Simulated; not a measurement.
# Ge2GdFe2, PBE: a self-consistent calculation at fixed positions

Program: an electronic-structure code (development build), plane waves with its own PAW datasets. The cell is a known structure type with other elements put in, at an estimated volume. It was generated, and needn't be a real material.

## Input

Lengths are in Å, energies in eV and positions fractional. Keys for the starting density, mixing and convergence are left out.

```yaml
crystal:
  lattice:
    - [0.0, 3.98219, 0.0]
    - [3.98219, 0.0, 0.0]
    - [1.991095, 1.991095, -5.278243]
  atoms:
    - { symbol: Ge, position: [0.375, 0.375, 0.25] }
    - { symbol: Ge, position: [0.625, 0.625, 0.75] }
    - { symbol: Gd, position: [0.0, 0.0, 0.0] }
    - { symbol: Fe, position: [0.75, 0.25, 0.5] }
    - { symbol: Fe, position: [0.25, 0.75, 0.5] }
kpoints:
  mp_grid: { grid: [5, 5, 4], shift: [0.0, 0.0, 0.5] }
magnetization:
  spin_polarized: false
scf:
  occupations: { method: fermi_dirac }
  lower_state_search: "off"
hamiltonian:
  pseudopotentials: { kind: paw }
  xc: pbe
basis:
  ecutwfc: 420
```

## Result

- Free energy: -26878.2216 eV per cell, -5375.6443 eV per atom (its zero depends on the PAW datasets)
- Energy extrapolated to zero smearing: -26877.7152 eV per cell
- Valence electrons: 78
- k-points at the start of the run: 30
- Spin: not polarised

Electrons near each atom are the smooth valence density's integral over a sphere (radii in Å: Ge 1.40, Gd 1.40, Fe 1.40). The spheres may overlap, only waves up to 11 Å⁻¹ are summed, and the values aren't ionic charges.

| Atom | Electrons |
|---|---|
| Ge 1 | 13.34 |
| Ge 2 | 13.34 |
| Gd 3 | 15.85 |
| Fe 4 | 15.84 |
| Fe 5 | 15.84 |

Long-wave Fourier components of the smooth valence density, as its integral over the cell times exp(-iG·r), in electrons:

| h k l | d, Å | Re | Im |
|---|---|---|---|
| 0 0 1 | 5.278 | -13.8 | 0.00 |
| 0 1 0 | 3.726 | -2.91 | 0.00 |
| 0 1 1 | 3.726 | -2.91 | 0.00 |
| 1 0 0 | 3.726 | -2.91 | 0.00 |
| 1 0 1 | 3.726 | -2.91 | 0.00 |
| 1 1 1 | 2.816 | 6.52 | 0.00 |
| 1 -1 0 | 2.816 | 6.52 | 0.00 |
| 0 0 2 | 2.639 | 12.4 | 0.00 |
| 0 1 2 | 2.637 | 22.0 | 0.00 |
| 0 1 -1 | 2.637 | 22.0 | 0.00 |
| 1 0 2 | 2.637 | 22.0 | 0.00 |
| 1 0 -1 | 2.637 | 22.0 | 0.00 |
| 1 1 0 | 2.484 | 28.9 | 0.00 |
| 1 1 2 | 2.484 | 28.9 | 0.00 |

This state isn't known to be the ground state.
